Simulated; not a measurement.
# Cd2La2Sb4, a composed functional: a self-consistent calculation at fixed positions

Program: an electronic-structure code (development build), plane waves with its own PAW datasets. The cell is a slab in vacuum. It was generated, and needn't be a real material.

## Input

Lengths are in Å, energies in eV and positions fractional. Keys for the starting density, mixing and convergence are left out.

```yaml
crystal:
  lattice:
    - [4.457952, 0.0, 0.0]
    - [0.253586, 11.442798, 0.0]
    - [0.0, 0.0, 12.213711]
  atoms:
    - { symbol: Cd, position: [0.289338, 0.992759, 0.275004] }
    - { symbol: Cd, position: [0.801668, 0.996109, 0.087964] }
    - { symbol: La, position: [0.221138, 0.73522, 0.115292] }
    - { symbol: La, position: [0.791964, 0.208256, 0.263128] }
    - { symbol: Sb, position: [0.24241, 0.285358, 0.095163] }
    - { symbol: Sb, position: [0.752601, 0.691962, 0.318363] }
    - { symbol: Sb, position: [0.322989, 0.484462, 0.274045] }
    - { symbol: Sb, position: [0.807793, 0.492114, 0.103747] }
kpoints:
  mp_grid: { grid: [4, 2, 1], shift: [0.5, 0.0, 0.0] }
magnetization:
  spin_polarized: false
scf:
  occupations: { method: fermi_dirac }
  lower_state_search: "off"
hamiltonian:
  pseudopotentials: { kind: paw }
  xc: { exchange: slater, correlation: lda }
basis:
  ecutwfc: 420
```

## Result

- Free energy: -53728.7430 eV per cell, -6716.0929 eV per atom (its zero depends on the PAW datasets)
- Energy extrapolated to zero smearing: -53728.6273 eV per cell
- Valence electrons: 122
- k-points at the start of the run: 4
- Spin: not polarised

Electrons near each atom are the smooth valence density's integral over a sphere (radii in Å: Cd 1.40, La 1.40, Sb 1.40). The spheres may overlap, only waves up to 11 Å⁻¹ are summed, and the values aren't ionic charges.

| Atom | Electrons |
|---|---|
| Cd 1 | 18.67 |
| Cd 2 | 18.65 |
| La 3 | 8.14 |
| La 4 | 8.20 |
| Sb 5 | 13.10 |
| Sb 6 | 12.99 |
| Sb 7 | 13.00 |
| Sb 8 | 13.02 |

Long-wave Fourier components of the smooth valence density, as the integral over the cell of the density times exp(-iG·r), in electrons:

| h k l | d, Å | Re | Im |
|---|---|---|---|
| 0 0 1 | 12.214 | 35.5 | -90.6 |
| 0 1 0 | 11.443 | 3.46 | -1.05 |
| 0 1 1 | 8.351 | 3.70 | -11.4 |
| 0 1 -1 | 8.351 | 2.14 | -7.03 |
| 0 0 2 | 6.107 | -29.0 | -28.4 |
| 0 2 0 | 5.721 | 24.8 | -2.25 |
| 0 1 2 | 5.388 | -11.9 | -5.22 |
| 0 1 -2 | 5.388 | 11.1 | -1.77 |
| 0 2 1 | 5.181 | 5.44 | -11.3 |
| 0 2 -1 | 5.181 | 13.6 | 27.4 |
| 1 0 0 | 4.457 | 3.83 | -0.04 |
| 1 0 1 | 4.187 | 4.72 | 7.31 |
| 1 0 -1 | 4.187 | 15.2 | 5.67 |
| 1 1 0 | 4.184 | -7.55 | -0.75 |

This state isn't known to be the ground state.
